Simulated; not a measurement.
# MnNi, PBE: a self-consistent calculation at fixed positions

Program: an electronic-structure code (development build), plane waves with its own PAW datasets. The cell is a known structure type with other elements put in, at an estimated volume. It was generated, and needn't be a real material.

## Input

Lengths are in Å, energies in eV and positions fractional. Keys for the starting density, mixing and convergence are left out.

```yaml
crystal:
  lattice:
    - [2.86453153, 0.0, 0.0]
    - [0.0, 2.86453153, 0.0]
    - [0.0, 0.0, 2.86453153]
  atoms:
    - { symbol: Mn, position: [0.0, 0.0, 0.0], spin: 4.25, spin_axis: [0.87858, 0.289, -0.38022] }
    - { symbol: Ni, position: [0.5, 0.5, 0.5], spin: 1.89, spin_axis: [-0.09288, -0.15344, 0.98378] }
kpoints:
  mp_grid: { grid: [6, 6, 6], shift: [0.5, 0.5, 0.5] }
magnetization:
  noncollinear: true
  spin_orbit: false
scf:
  occupations: { method: fermi_dirac }
hamiltonian:
  pseudopotentials: { kind: paw }
  xc: pbe
basis:
  ecutwfc: 420
```

## Result

The moments were held by a constraint that the input above leaves out: spin_locking {"lock_directions": true}.

- Free energy: -9738.3514 eV per cell, -4869.1757 eV per atom (its zero depends on the PAW datasets)
- Energy extrapolated to zero smearing: -9738.2997 eV per cell
- Valence electrons: 33
- k-points at the start of the run: 10
- Spin: spinor wavefunctions
- Total spin moment of the cell: about (3.0, 1.0, -1.3) μB

Electrons near each atom are the smooth valence density's integral over a sphere (radii in Å: Mn 1.40, Ni 1.38). The spheres may overlap, only waves up to 11 Å⁻¹ are summed, and the values aren't ionic charges. The spin moments are the program's own, under a smooth weight round each atom that overlaps its neighbours', so an atom can show some of a neighbour's spin and they needn't add up to the total.

| Atom | Electrons | Spin moment (x, y, z), μB |
|---|---|---|
| Mn 1 | 14.60 | 2.74, 0.90, -1.19 |
| Ni 2 | 17.92 | 0.11, 0.04, -0.05 |

Long-wave Fourier components of the smooth valence density, as its integral over the cell times exp(-iG·r), in electrons:

| h k l | d, Å | Re | Im |
|---|---|---|---|
| 0 0 1 | 2.865 | -3.24 | 0.00 |
| 0 1 0 | 2.865 | -3.24 | 0.00 |
| 1 0 0 | 2.865 | -3.24 | 0.00 |
| 0 1 1 | 2.026 | 18.1 | 0.00 |
| 0 1 -1 | 2.026 | 18.1 | 0.00 |
| 1 0 1 | 2.026 | 18.1 | 0.00 |
| 1 0 -1 | 2.026 | 18.1 | 0.00 |
| 1 1 0 | 2.026 | 18.1 | 0.00 |
| 1 -1 0 | 2.026 | 18.1 | 0.00 |
| 1 1 1 | 1.654 | -2.69 | 0.00 |
| 1 1 -1 | 1.654 | -2.69 | 0.00 |
| 1 -1 1 | 1.654 | -2.69 | 0.00 |
| 1 -1 -1 | 1.654 | -2.69 | 0.00 |
| 0 0 2 | 1.432 | 12.2 | 0.00 |
